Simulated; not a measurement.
# Ta5As4, a composed functional: a self-consistent calculation at fixed positions

Program: an electronic-structure code (development build), plane waves with its own PAW datasets. The cell is disordered. It was generated, and needn't be a real material.

## Input

Lengths are in Å, energies in eV and positions fractional. Keys for the starting density, mixing and convergence are left out.

```yaml
crystal:
  lattice:
    - [5.385004, -0.148349, 1.229786]
    - [0.547757, 5.990692, 0.526239]
    - [0.804434, -0.808301, 5.353134]
  atoms:
    - { symbol: Ta, position: [0.657152, 0.743513, 0.310723] }
    - { symbol: As, position: [0.78601, 0.052762, 0.580962] }
    - { symbol: As, position: [0.228958, 0.113828, 0.230967] }
    - { symbol: As, position: [0.525324, 0.852678, 0.913482] }
    - { symbol: As, position: [0.312766, 0.452307, 0.390809] }
    - { symbol: Ta, position: [0.128532, 0.862252, 0.756474] }
    - { symbol: Ta, position: [0.810227, 0.478992, 0.676661] }
    - { symbol: Ta, position: [0.755773, 0.198515, 0.146263] }
    - { symbol: Ta, position: [0.235187, 0.409448, 0.89049] }
kpoints:
  mp_grid: { grid: [4, 3, 4], shift: [0.5, 0.5, 0.5] }
magnetization:
  spin_polarized: false
scf:
  occupations: { method: fermi_dirac, width: 0.0202 }
  lower_state_search: "off"
hamiltonian:
  pseudopotentials: { kind: paw }
  xc: { exchange: { b88: 0.39, slater: 0.61 }, correlation: pbesol }
basis:
  ecutwfc: 420
```

## Result

- Free energy: -67953.9841 eV per cell, -7550.4427 eV per atom (its zero depends on the PAW datasets)
- Energy extrapolated to zero smearing: -67953.9776 eV per cell
- Valence electrons: 125
- k-points at the start of the run: 24
- Spin: not polarised

Electrons near each atom are the smooth valence density's integral over a sphere (radii in Å: Ta 1.40, As 1.40). The spheres may overlap, only waves up to 11 Å⁻¹ are summed, and the values aren't ionic charges.

| Atom | Electrons |
|---|---|
| Ta 1 | 11.16 |
| As 2 | 14.56 |
| As 3 | 14.46 |
| As 4 | 14.59 |
| As 5 | 14.52 |
| Ta 6 | 11.15 |
| Ta 7 | 11.23 |
| Ta 8 | 11.22 |
| Ta 9 | 11.11 |

Long-wave Fourier components of the smooth valence density, as its integral over the cell times exp(-iG·r), in electrons:

| h k l | d, Å | Re | Im |
|---|---|---|---|
| 0 1 0 | 5.998 | 8.09 | -4.78 |
| 1 0 0 | 5.116 | -6.48 | 0.54 |
| 0 0 1 | 5.078 | -2.54 | 0.11 |
| 1 0 1 | 4.542 | -13.9 | 1.09 |
| 1 1 0 | 4.114 | -5.10 | -0.02 |
| 0 1 -1 | 4.046 | 20.3 | 3.36 |
| 0 1 1 | 3.725 | -7.30 | 1.29 |
| 1 -1 0 | 3.703 | 7.42 | 21.6 |
| 1 1 1 | 3.655 | -12.0 | -6.15 |
| 1 -1 1 | 3.587 | -7.36 | -18.9 |
| 1 0 -1 | 3.079 | 1.45 | -15.0 |
| 0 2 0 | 2.999 | 11.1 | 8.82 |
| 1 1 -1 | 2.876 | -5.95 | -18.7 |
| 2 0 1 | 2.726 | 13.6 | 0.65 |

This state isn't known to be the ground state.
